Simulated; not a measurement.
# K2Sc2Sn2, r2SCAN: a self-consistent calculation at fixed positions

Program: an electronic-structure code (development build), plane waves with its own PAW datasets. The cell is a known structure type with other elements put in, at an estimated volume. It was generated, and needn't be a real material.

## Input

Lengths are in Å, energies in eV and positions fractional. Keys for the starting density, mixing and convergence are left out.

```yaml
crystal:
  lattice:
    - [4.077488, 0.0, 0.0]
    - [-2.038744, 3.531213, 0.0]
    - [0.0, 0.0, 12.76451]
  atoms:
    - { symbol: K, position: [0.3333, 0.6667, 0.0] }
    - { symbol: K, position: [0.6666, 0.3333, 0.5] }
    - { symbol: Sc, position: [0.3333, 0.6667, 0.6709] }
    - { symbol: Sc, position: [0.6666, 0.3333, 0.1709] }
    - { symbol: Sn, position: [0.0, 0.0, 0.2742] }
    - { symbol: Sn, position: [0.0, 0.0, 0.7742] }
kpoints:
  mp_grid: { grid: [5, 5, 2], shift: [0.0, 0.0, 0.0] }
magnetization:
  spin_polarized: false
scf:
  occupations: { method: gaussian, width: 0.1232 }
  lower_state_search: "off"
hamiltonian:
  pseudopotentials: { kind: paw }
  xc: r2scan
basis:
  ecutwfc: 500
```

## Result

- Free energy: -19440.4214 eV per cell, -3240.0702 eV per atom (its zero depends on the PAW datasets)
- Energy extrapolated to zero smearing: -19440.3775 eV per cell
- Valence electrons: 68
- k-points at the start of the run: 18
- Spin: not polarised

Electrons near each atom are the smooth valence density's integral over a sphere (radii in Å: K 1.40, Sc 1.40, Sn 1.40). The spheres may overlap, only waves up to 11 Å⁻¹ are summed, and the values aren't ionic charges.

| Atom | Electrons |
|---|---|
| K 1 | 7.89 |
| K 2 | 7.89 |
| Sc 3 | 9.64 |
| Sc 4 | 9.64 |
| Sn 5 | 12.44 |
| Sn 6 | 12.44 |

Long-wave Fourier components of the smooth valence density, as its integral over the cell times exp(-iG·r), in electrons:

| h k l | d, Å | Re | Im |
|---|---|---|---|
| 0 0 2 | 6.382 | -18.8 | -8.37 |
| 0 1 0 | 3.531 | 5.96 | 0.00 |
| 1 0 0 | 3.531 | 5.95 | 0.00 |
| 1 -1 0 | 3.531 | 5.95 | 0.00 |
| 0 1 1 | 3.403 | -10.6 | 3.97 |
| 0 1 -1 | 3.403 | 10.6 | 3.97 |
| 1 0 1 | 3.403 | 10.6 | -3.96 |
| 1 0 -1 | 3.403 | -10.6 | -3.97 |
| 1 -1 1 | 3.403 | -10.6 | 3.96 |
| 1 -1 -1 | 3.403 | 10.6 | 3.97 |
| 0 0 4 | 3.191 | 19.3 | 2.50 |
| 0 1 2 | 3.090 | -17.5 | 10.2 |
| 0 1 -2 | 3.090 | -17.5 | -10.2 |
| 1 0 2 | 3.090 | -17.5 | 10.2 |

This state isn't known to be the ground state.
